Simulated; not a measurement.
# Zn4P6Br2, RPBE: a self-consistent calculation at fixed positions

Program: an electronic-structure code (development build), plane waves with its own PAW datasets. The cell is a known structure type with other elements put in, at an estimated volume. It was generated, and needn't be a real material.

## Input

Lengths are in Å, energies in eV and positions fractional. Keys for the starting density, mixing and convergence are left out.

```yaml
crystal:
  lattice:
    - [3.830549, 4.31002, 0.0]
    - [3.830549, -4.31002, 0.0]
    - [1.277735, 0.0, -7.030901]
  atoms:
    - { symbol: Zn, position: [0.147, 0.853, 0.0] }
    - { symbol: Zn, position: [0.853, 0.147, 0.5] }
    - { symbol: Zn, position: [0.651, 0.357, 0.92] }
    - { symbol: Zn, position: [0.357, 0.651, 0.42] }
    - { symbol: P, position: [0.168, 0.092, 0.685] }
    - { symbol: P, position: [0.092, 0.168, 0.185] }
    - { symbol: P, position: [0.042, 0.458, 0.995] }
    - { symbol: P, position: [0.458, 0.042, 0.495] }
    - { symbol: P, position: [0.418, 0.338, 0.21] }
    - { symbol: P, position: [0.338, 0.418, 0.71] }
    - { symbol: Br, position: [0.623, 0.875, 0.93] }
    - { symbol: Br, position: [0.875, 0.623, 0.43] }
kpoints:
  mp_grid: { grid: [3, 3, 3], shift: [0.5, 0.5, 0.5] }
magnetization:
  spin_polarized: false
scf:
  occupations: { method: fermi_dirac }
  lower_state_search: "off"
hamiltonian:
  pseudopotentials: { kind: paw }
  xc: rpbe
basis:
  ecutwfc: 420
```

## Result

- Free energy: -23432.5744 eV per cell, -1952.7145 eV per atom (its zero depends on the PAW datasets)
- Energy extrapolated to zero smearing: -23432.5742 eV per cell
- Valence electrons: 92
- k-points at the start of the run: 10
- Spin: not polarised

Electrons near each atom are the smooth valence density's integral over a sphere (radii in Å: Zn 1.40, P 1.39, Br 1.40). The spheres may overlap, only waves up to 11 Å⁻¹ are summed, and the values aren't ionic charges.

| Atom | Electrons |
|---|---|
| Zn 1 | 11.31 |
| Zn 2 | 11.31 |
| Zn 3 | 11.29 |
| Zn 4 | 11.29 |
| P 5 | 5.05 |
| P 6 | 5.05 |
| P 7 | 4.77 |
| P 8 | 4.77 |
| P 9 | 4.77 |
| P 10 | 4.77 |
| Br 11 | 6.09 |
| Br 12 | 6.09 |

Long-wave Fourier components of the smooth valence density, as its integral over the cell times exp(-iG·r), in electrons:

| h k l | d, Å | Re | Im |
|---|---|---|---|
| 0 1 0 | 5.674 | -0.32 | -4.22 |
| 1 0 0 | 5.674 | -0.32 | -4.22 |
| 0 1 1 | 4.738 | 5.10 | 3.84 |
| 1 0 1 | 4.738 | -5.10 | -3.84 |
| 1 -1 0 | 4.310 | -5.37 | 0.00 |
| 0 1 -1 | 4.151 | -5.95 | -0.97 |
| 1 0 -1 | 4.151 | 5.95 | 0.97 |
| 1 1 0 | 3.769 | 24.0 | -1.03 |
| 1 -1 1 | 3.675 | 5.01 | -23.6 |
| 1 -1 -1 | 3.675 | -5.01 | -23.6 |
| 0 0 2 | 3.515 | 30.0 | 15.6 |
| 0 1 2 | 3.187 | -1.45 | -3.20 |
| 1 0 2 | 3.187 | -1.45 | -3.20 |
| 0 2 0 | 2.837 | -6.17 | 0.15 |

This state isn't known to be the ground state.
